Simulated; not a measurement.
# Tl4S4, a composed functional: a self-consistent calculation at fixed positions

Program: an electronic-structure code (development build), plane waves with its own PAW datasets. The cell is a known structure type with other elements put in, at an estimated volume, with no exact symmetry. It was generated, and needn't be a real material.

## Input

Lengths are in Å, energies in eV and positions fractional. Keys for the starting density, mixing and convergence are left out.

```yaml
crystal:
  lattice:
    - [-3.78688654, 3.72276556, 3.30325824]
    - [3.75241467, -3.7201706, 3.26081689]
    - [3.81063122, 3.74391528, -3.30028717]
  atoms:
    - { symbol: Tl, position: [0.765769, 0.264958, 0.50465] }
    - { symbol: Tl, position: [0.257883, 0.738625, 0.507718] }
    - { symbol: Tl, position: [0.239915, 0.243825, 0.007498] }
    - { symbol: Tl, position: [0.748314, 0.750949, 0.995798] }
    - { symbol: S, position: [0.687469, 0.204801, 0.865137] }
    - { symbol: S, position: [0.214796, 0.350492, 0.516252] }
    - { symbol: S, position: [0.33116, 0.818962, 0.145899] }
    - { symbol: S, position: [0.805735, 0.669096, 0.478108] }
kpoints:
  mp_grid: { grid: [4, 4, 4], shift: [0.5, 0.5, 0.0] }
magnetization:
  spin_polarized: false
scf:
  occupations: { method: fermi_dirac, width: 0.0205 }
  lower_state_search: "off"
hamiltonian:
  pseudopotentials: { kind: paw }
  xc: { exchange: r2scan, correlation: pbe }
basis:
  ecutwfc: 500
```

## Result

- Free energy: -49452.8352 eV per cell, -6181.6044 eV per atom (its zero depends on the PAW datasets)
- Energy extrapolated to zero smearing: -49452.8352 eV per cell
- Valence electrons: 76
- k-points at the start of the run: 32
- Spin: not polarised

Electrons near each atom are the smooth valence density's integral over a sphere (radii in Å: Tl 1.40, S 1.32). The spheres may overlap, only waves up to 11 Å⁻¹ are summed, and the values aren't ionic charges.

| Atom | Electrons |
|---|---|
| Tl 1 | 11.34 |
| Tl 2 | 11.40 |
| Tl 3 | 11.20 |
| Tl 4 | 11.21 |
| S 5 | 5.31 |
| S 6 | 5.41 |
| S 7 | 5.31 |
| S 8 | 5.33 |

Long-wave Fourier components of the smooth valence density, as its integral over the cell times exp(-iG·r), in electrons:

| h k l | d, Å | Re | Im |
|---|---|---|---|
| 0 0 1 | 5.330 | -3.16 | 0.21 |
| 1 -1 0 | 5.297 | -2.95 | 1.52 |
| 1 0 -1 | 4.983 | 0.82 | 0.27 |
| 1 0 0 | 4.932 | -0.36 | 0.06 |
| 0 1 0 | 4.932 | -2.84 | 0.10 |
| 0 1 -1 | 4.928 | 2.42 | -0.06 |
| 1 -1 -1 | 3.781 | 24.8 | -0.05 |
| 1 -1 1 | 3.733 | 24.2 | -1.50 |
| 1 1 -1 | 3.282 | -17.8 | -1.73 |
| 1 0 -2 | 3.018 | 9.88 | -0.14 |
| 2 -1 -1 | 3.006 | -6.24 | 0.55 |
| 0 1 1 | 2.995 | 9.22 | -0.74 |
| 0 1 -2 | 2.993 | -7.03 | 0.15 |
| 1 0 1 | 2.983 | -6.31 | 0.54 |

This state isn't known to be the ground state.
